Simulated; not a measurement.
# Si2Mo2PrC, r2SCAN: a self-consistent calculation at fixed positions

Program: an electronic-structure code (development build), plane waves with its own PAW datasets. The cell is a slab in vacuum. It was generated, and needn't be a real material.

## Input

Lengths are in Å, energies in eV and positions fractional. Keys for the starting density, mixing and convergence are left out.

```yaml
crystal:
  lattice:
    - [4.1745, 0.0, 0.0]
    - [0.001234, 5.373087, 0.0]
    - [0.0, 0.0, 19.04247712]
  atoms:
    - { symbol: Si, position: [0.503893, 0.284537, 0.5472986] }
    - { symbol: Si, position: [0.487166, 0.732825, 0.55019946] }
    - { symbol: Mo, position: [0.495792, 0.988222, 0.45040648] }
    - { symbol: Mo, position: [0.982726, 0.9966, 0.5536295] }
    - { symbol: Pr, position: [0.98404, 0.494882, 0.45152224] }
    - { symbol: C, position: [0.031177, 0.016977, 0.4463705] }
kpoints:
  mp_grid: { grid: [4, 4, 1], shift: [0.5, 0.5, 0.0] }
magnetization:
  spin_polarized: false
scf:
  occupations: { method: fermi_dirac }
  lower_state_search: standard
hamiltonian:
  pseudopotentials: { kind: paw }
  xc: r2scan
efield:
  axis: 3
  dipole_correction: true
  amplitude: -0.188
basis:
  ecutwfc: 500
```

## Result

- Free energy: -18409.3987 eV per cell, -3068.2331 eV per atom (its zero depends on the PAW datasets)
- Energy extrapolated to zero smearing: -18409.1958 eV per cell
- Valence electrons: 53
- k-points at the start of the run: 8
- Spin: not polarised

Electrons near each atom are the smooth valence density's integral over a sphere (radii in Å: Si 1.40, Mo 1.40, Pr 1.40, C 1.06). The spheres may overlap, only waves up to 11 Å⁻¹ are summed, and the values aren't ionic charges.

| Atom | Electrons |
|---|---|
| Si 1 | 3.58 |
| Si 2 | 3.70 |
| Mo 3 | 13.07 |
| Mo 4 | 12.82 |
| Pr 5 | 10.44 |
| C 6 | 3.93 |

Long-wave Fourier components of the smooth valence density, as its integral over the cell times exp(-iG·r), in electrons:

| h k l | d, Å | Re | Im |
|---|---|---|---|
| 0 0 1 | 19.043 | -49.3 | -2.34 |
| 0 0 2 | 9.521 | 39.4 | 4.41 |
| 0 0 3 | 6.348 | -25.8 | -5.96 |
| 0 1 0 | 5.373 | 15.8 | 0.47 |
| 0 1 1 | 5.171 | -14.8 | 1.10 |
| 0 1 -1 | 5.171 | -14.6 | -1.95 |
| 0 0 4 | 4.761 | 11.7 | 6.82 |
| 0 1 2 | 4.679 | 11.9 | -2.46 |
| 0 1 -2 | 4.679 | 11.6 | 3.07 |
| 1 0 0 | 4.175 | 6.73 | 0.91 |
| 0 1 3 | 4.101 | -7.78 | 3.33 |
| 0 1 -3 | 4.101 | -7.42 | -3.65 |
| 1 0 1 | 4.078 | -6.65 | 0.79 |
| 1 0 -1 | 4.078 | -5.90 | -2.50 |

This state isn't known to be the ground state.
